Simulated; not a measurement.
# In4Bi2, a composed functional: a self-consistent calculation at fixed positions

Program: an electronic-structure code (development build), plane waves with its own PAW datasets. The cell is strained, with displaced atoms. It was generated, and needn't be a real material.

## Input

Lengths are in Å, energies in eV and positions fractional. Keys for the starting density, mixing and convergence are left out.

```yaml
crystal:
  lattice:
    - [5.257202, 0.090717, 0.026618]
    - [-2.550038, 4.61812, -0.017128]
    - [0.03179, -0.005266, 6.409122]
  atoms:
    - { symbol: In, position: [0.011569, 0.009664, 0.008909] }
    - { symbol: In, position: [0.03381, 0.033247, 0.48097] }
    - { symbol: In, position: [0.350117, 0.685527, 0.790112] }
    - { symbol: In, position: [0.630388, 0.312941, 0.269089] }
    - { symbol: Bi, position: [0.340089, 0.661543, 0.22718] }
    - { symbol: Bi, position: [0.672102, 0.305531, 0.777402] }
kpoints:
  mp_grid: { grid: [4, 4, 3], shift: [0.5, 0.5, 0.5] }
magnetization:
  spin_polarized: false
scf:
  occupations: { method: fermi_dirac }
  lower_state_search: "off"
hamiltonian:
  pseudopotentials: { kind: paw }
  xc: { exchange: { slater: 0.78, pbe: 0.22 }, correlation: pbe }
basis:
  ecutwfc: 420
```

## Result

- Free energy: -45933.8452 eV per cell, -7655.6409 eV per atom (its zero depends on the PAW datasets)
- Energy extrapolated to zero smearing: -45933.7920 eV per cell
- Valence electrons: 82
- k-points at the start of the run: 24
- Spin: not polarised

Electrons near each atom are the smooth valence density's integral over a sphere (radii in Å: In 1.40, Bi 1.40). The spheres may overlap, only waves up to 11 Å⁻¹ are summed, and the values aren't ionic charges.

| Atom | Electrons |
|---|---|
| In 1 | 11.40 |
| In 2 | 11.36 |
| In 3 | 11.47 |
| In 4 | 11.45 |
| Bi 5 | 12.89 |
| Bi 6 | 12.84 |

Long-wave Fourier components of the smooth valence density, as its integral over the cell times exp(-iG·r), in electrons:

| h k l | d, Å | Re | Im |
|---|---|---|---|
| 0 0 1 | 6.409 | 5.51 | -2.29 |
| 0 1 0 | 4.661 | 2.31 | -3.72 |
| 1 0 0 | 4.646 | -4.17 | -3.20 |
| 1 -1 0 | 4.512 | -1.43 | 1.06 |
| 1 0 1 | 3.776 | -5.24 | -0.99 |
| 0 1 -1 | 3.773 | -2.30 | 3.68 |
| 0 1 1 | 3.766 | -0.78 | 4.21 |
| 1 0 -1 | 3.747 | 1.45 | -1.14 |
| 1 -1 1 | 3.706 | -2.15 | -1.71 |
| 1 -1 -1 | 3.673 | -2.47 | 7.27 |
| 0 0 2 | 3.204 | -15.0 | 7.17 |
| 1 1 0 | 2.716 | 40.0 | -1.93 |
| 1 0 2 | 2.648 | 25.4 | -4.24 |
| 0 1 -2 | 2.643 | 20.7 | 0.19 |

This state isn't known to be the ground state.
